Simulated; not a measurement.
# Cu2GePbSe4, PBE: a self-consistent calculation at fixed positions

Program: an electronic-structure code (development build), plane waves with its own PAW datasets. The cell is a known structure type with other elements put in, then strained and with its atoms displaced. It was generated, and needn't be a real material.

## Input

Lengths are in Å, energies in eV and positions fractional. Keys for the starting density, mixing and convergence are left out.

```yaml
crystal:
  lattice:
    - [0.004919, 5.905565, -0.036046]
    - [6.052177, 0.004919, 0.048536]
    - [2.98077, 2.990725, -5.535634]
  atoms:
    - { symbol: Cu, position: [0.204797, 0.779575, 0.502667] }
    - { symbol: Cu, position: [0.737404, 0.2802, 0.480341] }
    - { symbol: Ge, position: [0.514755, 0.516675, 0.015147] }
    - { symbol: Pb, position: [0.940488, 0.979959, 0.034644] }
    - { symbol: Se, position: [0.363508, 0.366807, 0.782473] }
    - { symbol: Se, position: [0.639062, 0.14311, 0.233634] }
    - { symbol: Se, position: [0.865816, 0.858225, 0.714054] }
    - { symbol: Se, position: [0.165381, 0.606813, 0.228837] }
kpoints:
  mp_grid: { grid: [4, 4, 3], shift: [0.0, 0.0, 0.5] }
magnetization:
  spin_polarized: false
scf:
  occupations: { method: fermi_dirac }
  lower_state_search: "off"
hamiltonian:
  pseudopotentials: { kind: paw }
  xc: pbe
basis:
  ecutwfc: 420
```

## Result

- Free energy: -51326.7290 eV per cell, -6415.8411 eV per atom (its zero depends on the PAW datasets)
- Energy extrapolated to zero smearing: -51326.7025 eV per cell
- Valence electrons: 130
- k-points at the start of the run: 26
- Spin: not polarised

Electrons near each atom are the smooth valence density's integral over a sphere (radii in Å: Cu 1.40, Ge 1.40, Pb 1.40, Se 1.40). The spheres may overlap, only waves up to 11 Å⁻¹ are summed, and the values aren't ionic charges.

| Atom | Electrons |
|---|---|
| Cu 1 | 18.56 |
| Cu 2 | 18.35 |
| Ge 3 | 13.18 |
| Pb 4 | 12.25 |
| Se 5 | 14.98 |
| Se 6 | 15.38 |
| Se 7 | 15.30 |
| Se 8 | 15.22 |

Long-wave Fourier components of the smooth valence density, as its integral over the cell times exp(-iG·r), in electrons:

| h k l | d, Å | Re | Im |
|---|---|---|---|
| 0 0 1 | 5.541 | -8.49 | -5.82 |
| 0 1 0 | 5.349 | -3.94 | 0.89 |
| 0 1 1 | 5.274 | -10.2 | -1.20 |
| 1 0 1 | 5.239 | -6.97 | 0.66 |
| 1 0 0 | 5.185 | -0.02 | 4.20 |
| 1 1 1 | 4.230 | -11.7 | -7.29 |
| 1 -1 0 | 4.223 | -8.93 | -5.33 |
| 1 -1 1 | 3.392 | 47.7 | 57.9 |
| 1 1 0 | 3.367 | 48.3 | 48.0 |
| 1 1 2 | 3.358 | 53.0 | -44.2 |
| 1 -1 -1 | 3.326 | 38.8 | -30.1 |
| 0 1 -1 | 3.177 | -1.61 | -2.67 |
| 1 0 2 | 3.150 | 5.16 | -3.08 |
| 0 1 2 | 3.130 | 11.4 | -3.34 |

This state isn't known to be the ground state.
